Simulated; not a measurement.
# RbVF4, a composed functional: a self-consistent calculation at fixed positions

Program: an electronic-structure code (development build), plane waves with its own PAW datasets. The cell is a known structure type with other elements put in, at an estimated volume. It was generated, and needn't be a real material.

## Input

Lengths are in Å, energies in eV and positions fractional. Keys for the starting density, mixing and convergence are left out.

```yaml
crystal:
  lattice:
    - [3.74671143, 0.0, 0.0]
    - [0.0, 3.74671143, 0.0]
    - [0.0, 0.0, 6.61123342]
  atoms:
    - { symbol: Rb, position: [0.0, 0.0, 0.0] }
    - { symbol: V, position: [0.5, 0.5, 0.5] }
    - { symbol: F, position: [0.5, 0.0, 0.5] }
    - { symbol: F, position: [0.0, 0.5, 0.5] }
    - { symbol: F, position: [0.5, 0.5, 0.215] }
    - { symbol: F, position: [0.5, 0.5, 0.785] }
kpoints:
  mp_grid: { grid: [5, 5, 3], shift: [0.0, 0.0, 0.5] }
magnetization:
  spin_polarized: false
scf:
  occupations: { method: fermi_dirac, width: 0.0122 }
  lower_state_search: "off"
hamiltonian:
  pseudopotentials: { kind: paw }
  xc: { exchange: { rpbe: 0.36, pbe: 0.64 }, correlation: pbe }
basis:
  ecutwfc: 420
```

## Result

- Free energy: -9425.4779 eV per cell, -1570.9130 eV per atom (its zero depends on the PAW datasets)
- Energy extrapolated to zero smearing: -9425.4735 eV per cell
- Valence electrons: 50
- k-points at the start of the run: 12
- Spin: not polarised

Electrons near each atom are the smooth valence density's integral over a sphere (radii in Å: Rb 1.40, V 1.40, F 0.96). The spheres may overlap, only waves up to 11 Å⁻¹ are summed, and the values aren't ionic charges.

| Atom | Electrons |
|---|---|
| Rb 1 | 7.45 |
| V 2 | 13.63 |
| F 3 | 6.80 |
| F 4 | 6.80 |
| F 5 | 6.74 |
| F 6 | 6.74 |

Long-wave Fourier components of the smooth valence density, as its integral over the cell times exp(-iG·r), in electrons:

| h k l | d, Å | Re | Im |
|---|---|---|---|
| 0 0 1 | 6.611 | -14.6 | 0.00 |
| 0 1 0 | 3.747 | -16.3 | 0.00 |
| 1 0 0 | 3.747 | -16.3 | 0.00 |
| 0 0 2 | 3.306 | 14.4 | 0.00 |
| 0 1 1 | 3.260 | 10.8 | 0.00 |
| 0 1 -1 | 3.260 | 10.8 | 0.00 |
| 1 0 1 | 3.260 | 10.8 | 0.00 |
| 1 0 -1 | 3.260 | 10.8 | 0.00 |
| 1 1 0 | 2.649 | 11.1 | 0.00 |
| 1 -1 0 | 2.649 | 11.1 | 0.00 |
| 0 1 2 | 2.479 | 4.84 | 0.00 |
| 0 1 -2 | 2.479 | 4.84 | 0.00 |
| 1 0 2 | 2.479 | 4.84 | 0.00 |
| 1 0 -2 | 2.479 | 4.84 | 0.00 |

This state isn't known to be the ground state.
